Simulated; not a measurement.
# Er2B6Mo2, a composed functional: a self-consistent calculation at fixed positions

Program: an electronic-structure code (development build), plane waves with its own PAW datasets. The cell is strained, with displaced atoms. It was generated, and needn't be a real material.

## Input

Lengths are in Å, energies in eV and positions fractional. Keys for the starting density, mixing and convergence are left out.

```yaml
crystal:
  lattice:
    - [6.737895, 0.049609, 0.014151]
    - [0.023024, 3.13592, -0.002431]
    - [-1.065678, -0.012005, 5.203572]
  atoms:
    - { symbol: Er, position: [0.299966, 0.254445, 0.824654] }
    - { symbol: Er, position: [0.697943, 0.73851, 0.175775] }
    - { symbol: B, position: [0.987023, 0.287334, 0.411726] }
    - { symbol: B, position: [0.000807, 0.772979, 0.593069] }
    - { symbol: Mo, position: [0.784897, 0.229734, 0.695114] }
    - { symbol: Mo, position: [0.227908, 0.723704, 0.318794] }
    - { symbol: B, position: [0.998246, 0.256585, 0.078754] }
    - { symbol: B, position: [0.011322, 0.763445, 0.911812] }
    - { symbol: B, position: [0.475614, 0.253557, 0.420944] }
    - { symbol: B, position: [0.518167, 0.73265, 0.568341] }
kpoints:
  mp_grid: { grid: [3, 6, 4], shift: [0.0, 0.0, 0.5] }
magnetization:
  spin_polarized: false
scf:
  occupations: { method: gaussian, width: 0.0642 }
  lower_state_search: "off"
hamiltonian:
  pseudopotentials: { kind: paw }
  xc: { exchange: b88, correlation: none }
basis:
  ecutwfc: 420
```

## Result

- Free energy: -34754.1947 eV per cell, -3475.4195 eV per atom (its zero depends on the PAW datasets)
- Energy extrapolated to zero smearing: -34754.1442 eV per cell
- Valence electrons: 90
- k-points at the start of the run: 36
- Spin: not polarised

Electrons near each atom are the smooth valence density's integral over a sphere (radii in Å: Er 1.40, B 1.15, Mo 1.40). The spheres may overlap, only waves up to 11 Å⁻¹ are summed, and the values aren't ionic charges.

| Atom | Electrons |
|---|---|
| Er 1 | 20.31 |
| Er 2 | 20.30 |
| B 3 | 3.36 |
| B 4 | 3.49 |
| Mo 5 | 13.10 |
| Mo 6 | 13.08 |
| B 7 | 3.36 |
| B 8 | 3.46 |
| B 9 | 3.32 |
| B 10 | 3.32 |

Long-wave Fourier components of the smooth valence density, as its integral over the cell times exp(-iG·r), in electrons:

| h k l | d, Å | Re | Im |
|---|---|---|---|
| 1 0 0 | 6.603 | -2.99 | -0.32 |
| 0 0 1 | 5.206 | 4.22 | 0.40 |
| 1 0 -1 | 4.551 | -13.5 | -0.71 |
| 1 0 1 | 3.743 | 8.44 | 1.79 |
| 2 0 0 | 3.302 | -31.1 | 1.17 |
| 0 1 0 | 3.136 | -2.11 | -0.05 |
| 2 0 -1 | 3.078 | 12.7 | -0.85 |
| 1 1 0 | 2.848 | -11.9 | 0.77 |
| 1 -1 0 | 2.817 | 13.1 | 2.18 |
| 0 1 -1 | 2.688 | -32.9 | -3.36 |
| 0 1 1 | 2.684 | 32.6 | 2.03 |
| 1 0 -2 | 2.604 | -25.2 | -0.59 |
| 0 0 2 | 2.603 | -21.4 | 0.99 |
| 1 1 -1 | 2.596 | -8.07 | -1.54 |

This state isn't known to be the ground state.
